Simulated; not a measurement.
# O6WTl2Nd, r2SCAN: a self-consistent calculation at fixed positions

Program: an electronic-structure code (development build), plane waves with its own PAW datasets. The cell is a known structure type with other elements put in, then strained and with its atoms displaced. It was generated, and needn't be a real material.

## Input

Lengths are in Å, energies in eV and positions fractional. Keys for the starting density, mixing and convergence are left out.

```yaml
crystal:
  lattice:
    - [0.072693, 4.106098, 4.003871]
    - [4.194386, 0.054707, 4.021856]
    - [4.218495, 4.148192, 0.030598]
  atoms:
    - { symbol: O, position: [0.740862, 0.253152, 0.219339] }
    - { symbol: O, position: [0.203694, 0.774059, 0.232053] }
    - { symbol: O, position: [0.199699, 0.736125, 0.79763] }
    - { symbol: O, position: [0.772711, 0.235693, 0.760893] }
    - { symbol: O, position: [0.236003, 0.231217, 0.780937] }
    - { symbol: O, position: [0.739017, 0.776771, 0.258124] }
    - { symbol: W, position: [0.995235, 0.019193, 0.010645] }
    - { symbol: Tl, position: [0.260169, 0.239604, 0.241757] }
    - { symbol: Tl, position: [0.760184, 0.73834, 0.754612] }
    - { symbol: Nd, position: [0.459789, 0.526865, 0.520924] }
kpoints:
  mp_grid: { grid: [4, 4, 4], shift: [0.0, 0.0, 0.5] }
magnetization:
  spin_polarized: false
scf:
  occupations: { method: methfessel_paxton, width: 0.0274 }
  lower_state_search: standard
hamiltonian:
  pseudopotentials: { kind: paw }
  xc: r2scan
basis:
  ecutwfc: 500
```

## Result

- Free energy: -44073.5475 eV per cell, -4407.3547 eV per atom (its zero depends on the PAW datasets)
- Energy extrapolated to zero smearing: -44073.5475 eV per cell
- Valence electrons: 90
- k-points at the start of the run: 32
- Spin: not polarised

Electrons near each atom are the smooth valence density's integral over a sphere (radii in Å: O 0.95, W 1.40, Tl 1.40, Nd 1.40). The spheres may overlap, only waves up to 11 Å⁻¹ are summed, and the values aren't ionic charges.

| Atom | Electrons |
|---|---|
| O 1 | 5.77 |
| O 2 | 5.88 |
| O 3 | 5.75 |
| O 4 | 5.74 |
| O 5 | 5.88 |
| O 6 | 5.75 |
| W 7 | 13.82 |
| Tl 8 | 11.23 |
| Tl 9 | 11.23 |
| Nd 10 | 11.96 |

Long-wave Fourier components of the smooth valence density, as its integral over the cell times exp(-iG·r), in electrons:

| h k l | d, Å | Re | Im |
|---|---|---|---|
| 1 1 1 | 4.779 | 3.09 | -0.82 |
| 0 0 1 | 4.731 | 5.57 | 0.42 |
| 0 1 0 | 4.697 | 2.63 | 0.34 |
| 1 0 0 | 4.670 | 4.47 | -1.59 |
| 0 1 1 | 4.169 | 10.2 | -7.34 |
| 1 0 1 | 4.099 | 10.9 | 1.62 |
| 1 1 0 | 3.997 | 10.0 | 1.89 |
| 1 1 2 | 2.958 | 18.4 | -5.81 |
| 1 2 1 | 2.903 | 17.6 | -2.77 |
| 1 -1 0 | 2.889 | 17.3 | 0.56 |
| 1 0 -1 | 2.868 | 17.8 | -1.22 |
| 2 1 1 | 2.866 | 17.3 | 1.60 |
| 0 1 -1 | 2.858 | 17.2 | 0.52 |
| 1 2 2 | 2.526 | 1.95 | -0.71 |

This state isn't known to be the ground state.
